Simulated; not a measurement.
# Ag2Ni2S4, a composed functional: a self-consistent calculation at fixed positions

Program: an electronic-structure code (development build), plane waves with its own PAW datasets. The cell is a known structure type with other elements put in, at an estimated volume. It was generated, and needn't be a real material.

## Input

Lengths are in Å, energies in eV and positions fractional. Keys for the starting density, mixing and convergence are left out.

```yaml
crystal:
  lattice:
    - [0.0, 5.459395, 0.0]
    - [5.459395, 0.0, 0.0]
    - [2.729698, 2.729698, -5.365627]
  atoms:
    - { symbol: Ag, position: [0.0, 0.0, 0.0] }
    - { symbol: Ag, position: [0.75, 0.25, 0.5] }
    - { symbol: Ni, position: [0.5, 0.5, 0.0] }
    - { symbol: Ni, position: [0.25, 0.75, 0.5] }
    - { symbol: S, position: [0.375, 0.395, 0.75] }
    - { symbol: S, position: [0.605, 0.125, 0.25] }
    - { symbol: S, position: [0.875, 0.855, 0.75] }
    - { symbol: S, position: [0.145, 0.625, 0.25] }
kpoints:
  mp_grid: { grid: [4, 4, 4], shift: [0.0, 0.0, 0.5] }
magnetization:
  spin_polarized: false
scf:
  occupations: { method: fermi_dirac }
  lower_state_search: "off"
hamiltonian:
  pseudopotentials: { kind: paw }
  xc: { exchange: { b88: 0.37, rpbe: 0.63 }, correlation: lyp }
basis:
  ecutwfc: 420
```

## Result

- Free energy: -30518.7591 eV per cell, -3814.8449 eV per atom (its zero depends on the PAW datasets)
- Energy extrapolated to zero smearing: -30518.6285 eV per cell
- Valence electrons: 98
- k-points at the start of the run: 11
- Spin: not polarised

Electrons near each atom are the smooth valence density's integral over a sphere (radii in Å: Ag 1.40, Ni 1.38, S 1.32). The spheres may overlap, only waves up to 11 Å⁻¹ are summed, and the values aren't ionic charges.

| Atom | Electrons |
|---|---|
| Ag 1 | 18.25 |
| Ag 2 | 18.25 |
| Ni 3 | 17.64 |
| Ni 4 | 17.64 |
| S 5 | 5.41 |
| S 6 | 5.41 |
| S 7 | 5.41 |
| S 8 | 5.41 |

Long-wave Fourier components of the smooth valence density, as its integral over the cell times exp(-iG·r), in electrons:

| h k l | d, Å | Re | Im |
|---|---|---|---|
| 0 1 0 | 4.866 | -0.72 | 0.72 |
| 0 1 1 | 4.866 | -0.72 | -0.72 |
| 1 0 0 | 4.866 | -0.72 | -0.72 |
| 1 0 1 | 4.866 | -0.72 | 0.72 |
| 1 1 0 | 3.134 | 53.6 | 11.1 |
| 1 1 2 | 3.134 | 53.6 | -11.1 |
| 1 -1 1 | 3.134 | 53.6 | 11.1 |
| 1 -1 -1 | 3.134 | 53.6 | -11.1 |
| 0 1 2 | 2.992 | -0.47 | 0.47 |
| 0 1 -1 | 2.992 | -0.47 | -0.47 |
| 1 0 2 | 2.992 | -0.47 | -0.47 |
| 1 0 -1 | 2.992 | -0.47 | 0.47 |
| 0 2 1 | 2.730 | 40.7 | 0.00 |
| 2 0 1 | 2.730 | 40.7 | 0.00 |

This state isn't known to be the ground state.
